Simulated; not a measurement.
# NaO2Pd, PBE with spin-orbit coupling: a self-consistent calculation at fixed positions

Program: an electronic-structure code (development build), plane waves with its own PAW datasets. The cell is a known structure type with other elements put in, then strained and with its atoms displaced. It was generated, and needn't be a real material.

## Input

Lengths are in Å, energies in eV and positions fractional. Keys for the starting density, mixing and convergence are left out.

```yaml
crystal:
  lattice:
    - [3.200149, -0.045719, 0.023976]
    - [-1.639668, 2.628361, -0.028615]
    - [0.066465, -1.769083, 5.151579]
  atoms:
    - { symbol: Na, position: [0.957424, 0.002003, 0.016576] }
    - { symbol: O, position: [0.218586, 0.49072, 0.689271] }
    - { symbol: O, position: [0.664143, 0.46835, 0.294054] }
    - { symbol: Pd, position: [0.493625, 0.942396, 0.478879], spin: 1, spin_axis: [0.0122, -0.32476, 0.94572] }
kpoints:
  mp_grid: { grid: [7, 7, 4], shift: [0.0, 0.5, 0.5] }
magnetization:
  noncollinear: true
  spin_orbit: true
scf:
  occupations: { method: fermi_dirac, width: 0.0249 }
hamiltonian:
  pseudopotentials: { kind: paw_fr }
  xc: pbe
basis:
  ecutwfc: 420
```

## Result

- Free energy: -9593.3925 eV per cell, -2398.3481 eV per atom (its zero depends on the PAW datasets)
- Energy extrapolated to zero smearing: -9593.3916 eV per cell
- Valence electrons: 39
- k-points at the start of the run: 196
- Spin: spinor wavefunctions
- Total spin moment of the cell: about (0.6, 0.5, 0.4) μB

Electrons near each atom are the smooth valence density's integral over a sphere (radii in Å: Na 1.40, O 0.95, Pd 1.40). The spheres may overlap, only waves up to 11 Å⁻¹ are summed, and the values aren't ionic charges. The spin moments are the program's own, under a smooth weight round each atom that overlaps its neighbours', so an atom can show some of a neighbour's spin and they needn't add up to the total.

| Atom | Electrons | Spin moment (x, y, z), μB |
|---|---|---|
| Na 1 | 8.56 | 0.01, 0.01, 0.01 |
| O 2 | 5.68 | 0.16, 0.14, 0.11 |
| O 3 | 5.77 | 0.15, 0.13, 0.10 |
| Pd 4 | 18.05 | 0.34, 0.29, 0.23 |

Long-wave Fourier components of the smooth valence density, as its integral over the cell times exp(-iG·r), in electrons:

| h k l | d, Å | Re | Im |
|---|---|---|---|
| 0 0 1 | 5.140 | -10.7 | -3.01 |
| 1 -1 0 | 2.710 | -3.12 | 5.26 |
| 1 0 0 | 2.654 | -5.55 | 0.73 |
| 1 -1 1 | 2.617 | 8.70 | -3.10 |
| 0 1 -1 | 2.573 | -0.57 | -1.50 |
| 0 0 2 | 2.570 | 9.43 | 0.69 |
| 1 0 -1 | 2.536 | 9.05 | -0.82 |
| 0 1 0 | 2.458 | 7.53 | 2.37 |
| 1 -1 -1 | 2.225 | 19.2 | -0.47 |
| 1 0 1 | 2.213 | 20.1 | 5.13 |
| 0 1 -2 | 2.171 | 18.9 | 2.01 |
| 1 -1 2 | 2.078 | 0.70 | 1.96 |
| 1 0 -2 | 2.021 | 1.70 | 5.33 |
| 0 1 1 | 1.978 | 0.27 | -3.79 |

This state isn't known to be the ground state.
